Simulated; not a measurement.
# YGe2Al2, PBE: a self-consistent calculation at fixed positions

Program: an electronic-structure code (development build), plane waves with its own PAW datasets. The cell is strained, with displaced atoms. It was generated, and needn't be a real material.

## Input

Lengths are in Å, energies in eV and positions fractional. Keys for the starting density, mixing and convergence are left out.

```yaml
crystal:
  lattice:
    - [4.165361, -0.002185, 0.002459]
    - [-2.084572, 3.608391, -0.000401]
    - [0.003918, 0.001525, 6.635549]
  atoms:
    - { symbol: "Y", position: [0.946264, 0.006649, 0.991172] }
    - { symbol: Ge, position: [0.36803, 0.679784, 0.247071] }
    - { symbol: Ge, position: [0.649059, 0.271848, 0.739335] }
    - { symbol: Al, position: [0.328495, 0.644436, 0.575527] }
    - { symbol: Al, position: [0.624519, 0.394561, 0.362124] }
kpoints:
  mp_grid: { grid: [5, 5, 3], shift: [0.0, 0.0, 0.0] }
magnetization:
  spin_polarized: false
scf:
  occupations: { method: fermi_dirac }
  lower_state_search: "off"
hamiltonian:
  pseudopotentials: { kind: paw }
  xc: pbe
basis:
  ecutwfc: 420
```

## Result

- Free energy: -13513.4719 eV per cell, -2702.6944 eV per atom (its zero depends on the PAW datasets)
- Energy extrapolated to zero smearing: -13513.4486 eV per cell
- Valence electrons: 45
- k-points at the start of the run: 38
- Spin: not polarised

Electrons near each atom are the smooth valence density's integral over a sphere (radii in Å: Y 1.40, Ge 1.40, Al 1.40). The spheres may overlap, only waves up to 11 Å⁻¹ are summed, and the values aren't ionic charges.

| Atom | Electrons |
|---|---|
| Y 1 | 8.96 |
| Ge 2 | 13.58 |
| Ge 3 | 13.23 |
| Al 4 | 2.42 |
| Al 5 | 2.50 |

Long-wave Fourier components of the smooth valence density, as its integral over the cell times exp(-iG·r), in electrons:

| h k l | d, Å | Re | Im |
|---|---|---|---|
| 0 0 1 | 6.636 | 5.17 | -0.19 |
| 1 -1 0 | 3.609 | -6.05 | 4.80 |
| 0 1 0 | 3.607 | -1.05 | -1.02 |
| 1 0 0 | 3.606 | -8.76 | 2.68 |
| 0 0 2 | 3.318 | -14.4 | -0.95 |
| 1 -1 1 | 3.171 | 21.1 | -0.76 |
| 0 1 1 | 3.170 | 24.8 | 3.85 |
| 1 0 1 | 3.170 | -8.93 | 2.78 |
| 1 -1 -1 | 3.169 | -9.78 | 5.92 |
| 0 1 -1 | 3.169 | -12.3 | -3.07 |
| 1 0 -1 | 3.167 | 21.0 | 0.01 |
| 1 -1 2 | 2.443 | 12.3 | 0.87 |
| 1 0 2 | 2.443 | 14.9 | 1.97 |
| 0 1 2 | 2.442 | 7.97 | 1.17 |

This state isn't known to be the ground state.
